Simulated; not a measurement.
# Ga3NIn, a composed functional: a self-consistent calculation at fixed positions

Program: an electronic-structure code (development build), plane waves with its own PAW datasets. The cell is a known structure type with other elements put in, at an estimated volume. It was generated, and needn't be a real material.

## Input

Lengths are in Å, energies in eV and positions fractional. Keys for the starting density, mixing and convergence are left out.

```yaml
crystal:
  lattice:
    - [4.472665, 0.0, 0.0]
    - [0.0, 4.472665, 0.0]
    - [0.0, 0.0, 4.472665]
  atoms:
    - { symbol: Ga, position: [0.5, 0.5, 0.0] }
    - { symbol: Ga, position: [0.0, 0.5, 0.5] }
    - { symbol: Ga, position: [0.5, 0.0, 0.5] }
    - { symbol: "N", position: [0.5, 0.5, 0.5] }
    - { symbol: In, position: [0.0, 0.0, 0.0] }
kpoints:
  mp_grid: { grid: [2, 2, 2], shift: [0, 0, 0] }
magnetization:
  spin_polarized: false
scf:
  occupations: { method: gaussian, width: 0.0574 }
hamiltonian:
  pseudopotentials: { kind: paw }
  xc:
    exchange: pbe
    correlation: pbe
    exx: { coeff: 0.447, omega: 0.11 }
basis:
  ecutwfc: 420
```

## Result

The hybrid ran on the mesh above. Its free energy and density were then corrected to a 4×4×4 mesh, by adding the change that a PBE run showed between the two meshes.

- Free energy: -17337.7739 eV per cell, -3467.5548 eV per atom (its zero depends on the PAW datasets)
- Valence electrons: 57
- k-points at the start of the run: 4
- Spin: not polarised

Electrons near each atom are the smooth valence density's integral over a sphere (radii in Å: Ga 1.40, N 1.02, In 1.40). The spheres may overlap, only waves up to 11 Å⁻¹ are summed, and the values aren't ionic charges.

| Atom | Electrons |
|---|---|
| Ga 1 | 11.87 |
| Ga 2 | 11.87 |
| Ga 3 | 11.87 |
| N 4 | 4.73 |
| In 5 | 11.51 |

Long-wave Fourier components of the smooth valence density, as its integral over the cell times exp(-iG·r), in electrons:

| h k l | d, Å | Re | Im |
|---|---|---|---|
| 0 0 1 | 4.473 | -5.05 | 0.00 |
| 0 1 0 | 4.473 | -5.05 | 0.00 |
| 1 0 0 | 4.473 | -5.05 | 0.00 |
| 0 1 1 | 3.163 | 2.13 | 0.00 |
| 0 1 -1 | 3.163 | 2.13 | 0.00 |
| 1 0 1 | 3.163 | 2.13 | 0.00 |
| 1 0 -1 | 3.163 | 2.13 | 0.00 |
| 1 1 0 | 3.163 | 2.13 | 0.00 |
| 1 -1 0 | 3.163 | 2.13 | 0.00 |
| 1 1 1 | 2.582 | 28.4 | 0.00 |
| 1 1 -1 | 2.582 | 28.4 | 0.00 |
| 1 -1 1 | 2.582 | 28.4 | 0.00 |
| 1 -1 -1 | 2.582 | 28.4 | 0.00 |
| 0 0 2 | 2.236 | 30.6 | 0.00 |

This state isn't known to be the ground state.
